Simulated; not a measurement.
# Ru4Nd2, PBE +U: a self-consistent calculation at fixed positions

Program: an electronic-structure code (development build), plane waves with its own PAW datasets. The cell matches entry 1538953 of the Crystallography Open Database, at 0.996 times its volume per atom.

## Input

Lengths are in Å, energies in eV and positions fractional. Keys for the starting density, mixing and convergence are left out.

```yaml
crystal:
  lattice:
    - [0.0, 3.79857291, 3.79857291]
    - [3.79857291, 0.0, 3.79857291]
    - [3.79857291, 3.79857291, 0.0]
  atoms:
    - { symbol: Ru, position: [0.625, 0.625, 0.625] }
    - { symbol: Ru, position: [0.125, 0.625, 0.625] }
    - { symbol: Ru, position: [0.625, 0.625, 0.125] }
    - { symbol: Ru, position: [0.625, 0.125, 0.625] }
    - { symbol: Nd, position: [0.0, 0.0, 0.0] }
    - { symbol: Nd, position: [0.25, 0.25, 0.25] }
kpoints:
  mp_grid: { grid: [4, 4, 4], shift: [0.0, 0.0, 0.0] }
magnetization:
  spin_polarized: true
scf:
  occupations: { method: gaussian, width: 0.1098 }
hamiltonian:
  pseudopotentials: { kind: paw }
  xc: pbe
  hubbard:
    projectors: all-electron-ortho-atomic
    sites:
      - { species: Nd, l: f, u_eff: 6.11 }
      - { species: Ru, l: d, u_eff: 2.82 }
basis:
  ecutwfc: 420
```

## Result

- Free energy: -38165.2323 eV per cell, -6360.8721 eV per atom (its zero depends on the PAW datasets)
- Energy extrapolated to zero smearing: -38165.2169 eV per cell
- Valence electrons: 92
- k-points at the start of the run: 36 (the crystal's symmetry wasn't imposed)
- Spin: collinear
- Total spin moment of the cell: about -2.4 μB

Electrons near each atom are the smooth valence density's integral over a sphere (radii in Å: Ru 1.40, Nd 1.40). The spheres may overlap, only waves up to 11 Å⁻¹ are summed, and the values aren't ionic charges. The spin moments are the program's own, from other spheres that don't overlap.

| Atom | Electrons | Spin moment, μB |
|---|---|---|
| Ru 1 | 15.26 | 1.06 |
| Ru 2 | 15.27 | 1.06 |
| Ru 3 | 15.27 | 1.02 |
| Ru 4 | 15.27 | 1.06 |
| Nd 5 | 11.61 | -3.19 |
| Nd 6 | 11.61 | -3.19 |

Long-wave Fourier components of the smooth valence density, as its integral over the cell times exp(-iG·r), in electrons:

| h k l | d, Å | Re | Im |
|---|---|---|---|
| 0 0 1 | 4.386 | -8.27 | 8.27 |
| 0 1 0 | 4.386 | -8.27 | 8.27 |
| 1 0 0 | 4.386 | -8.27 | 8.27 |
| 1 1 1 | 4.386 | -8.27 | -8.27 |
| 0 1 -1 | 2.686 | 11.0 | 0.00 |
| 1 0 -1 | 2.686 | 11.0 | 0.00 |
| 1 1 2 | 2.686 | 11.0 | 0.00 |
| 1 2 1 | 2.686 | 11.0 | 0.00 |
| 1 -1 0 | 2.686 | 11.0 | 0.00 |
| 2 1 1 | 2.686 | 11.0 | 0.00 |
| 0 1 2 | 2.291 | 14.3 | 14.3 |
| 0 2 1 | 2.291 | 14.3 | 14.3 |
| 1 0 2 | 2.291 | 14.3 | 14.3 |
| 1 1 -1 | 2.291 | 14.3 | -14.3 |

This state isn't known to be the ground state. An open f shell has many self-consistent states, and a run often ends in a higher one.
